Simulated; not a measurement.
# Hg2Cs4Cl4I4, r2SCAN: a self-consistent calculation at fixed positions

Program: an electronic-structure code (development build), plane waves with its own PAW datasets. The cell matches entry 4118585 of the Crystallography Open Database, at 0.999 times its volume per atom.

## Input

Lengths are in Å, energies in eV and positions fractional. Keys for the starting density, mixing and convergence are left out.

```yaml
crystal:
  lattice:
    - [8.00596975, 0.0, 0.0]
    - [0.0, 7.75228161, 0.0]
    - [-3.0663079, 0.0, 9.34821788]
  atoms:
    - { symbol: Hg, position: [0.74472, 0.1143, 0.18693] }
    - { symbol: Hg, position: [0.25528, 0.6143, 0.81307] }
    - { symbol: Cs, position: [0.1907, 0.116, 0.05028] }
    - { symbol: Cs, position: [0.8093, 0.616, 0.94972] }
    - { symbol: Cl, position: [0.9801, 0.8687, 0.2475] }
    - { symbol: Cl, position: [0.0199, 0.3687, 0.7525] }
    - { symbol: Cl, position: [0.9794, 0.3547, 0.2452] }
    - { symbol: Cl, position: [0.0206, 0.8547, 0.7548] }
    - { symbol: Cs, position: [0.19736, 0.115, 0.547] }
    - { symbol: Cs, position: [0.80264, 0.615, 0.453] }
    - { symbol: I, position: [0.60539, 0.1158, 0.90055] }
    - { symbol: I, position: [0.39461, 0.6158, 0.09945] }
    - { symbol: I, position: [0.60954, 0.1092, 0.40494] }
    - { symbol: I, position: [0.39046, 0.6092, 0.59506] }
kpoints:
  mp_grid: { grid: [3, 3, 2], shift: [0.0, 0.5, 0.5] }
magnetization:
  spin_polarized: false
scf:
  occupations: { method: fermi_dirac }
  lower_state_search: "off"
hamiltonian:
  pseudopotentials: { kind: paw }
  xc: r2scan
basis:
  ecutwfc: 500
```

## Result

- Free energy: -84866.0220 eV per cell, -6061.8587 eV per atom (its zero depends on the PAW datasets)
- Energy extrapolated to zero smearing: -84866.0220 eV per cell
- Valence electrons: 172
- k-points at the start of the run: 6
- Spin: not polarised

Electrons near each atom are the smooth valence density's integral over a sphere (radii in Å: Hg 1.40, Cs 1.40, Cl 1.28, I 1.40). The spheres may overlap, only waves up to 11 Å⁻¹ are summed, and the values aren't ionic charges.

| Atom | Electrons |
|---|---|
| Hg 1 | 18.57 |
| Hg 2 | 18.57 |
| Cs 3 | 6.68 |
| Cs 4 | 6.68 |
| Cl 5 | 6.22 |
| Cl 6 | 6.22 |
| Cl 7 | 6.22 |
| Cl 8 | 6.22 |
| Cs 9 | 6.68 |
| Cs 10 | 6.68 |
| I 11 | 15.11 |
| I 12 | 15.11 |
| I 13 | 15.11 |
| I 14 | 15.11 |

Long-wave Fourier components of the smooth valence density, as its integral over the cell times exp(-iG·r), in electrons:

| h k l | d, Å | Re | Im |
|---|---|---|---|
| 0 0 1 | 9.348 | 14.6 | 0.00 |
| 1 0 0 | 7.607 | -14.2 | 0.00 |
| 1 0 -1 | 7.079 | -35.7 | 0.00 |
| 0 1 1 | 5.967 | -21.0 | -25.1 |
| 0 1 -1 | 5.967 | 21.0 | 25.1 |
| 1 1 0 | 5.430 | 30.3 | 35.5 |
| 1 -1 0 | 5.430 | -30.3 | 35.5 |
| 1 1 -1 | 5.227 | 9.50 | 9.28 |
| 1 -1 -1 | 5.227 | -9.50 | 9.28 |
| 1 0 1 | 5.165 | 33.7 | 0.00 |
| 1 0 -2 | 4.687 | -8.57 | 0.00 |
| 0 0 2 | 4.674 | -7.97 | 0.00 |
| 1 1 1 | 4.298 | 7.17 | 8.09 |
| 1 -1 1 | 4.298 | -7.17 | 8.09 |

This state isn't known to be the ground state.
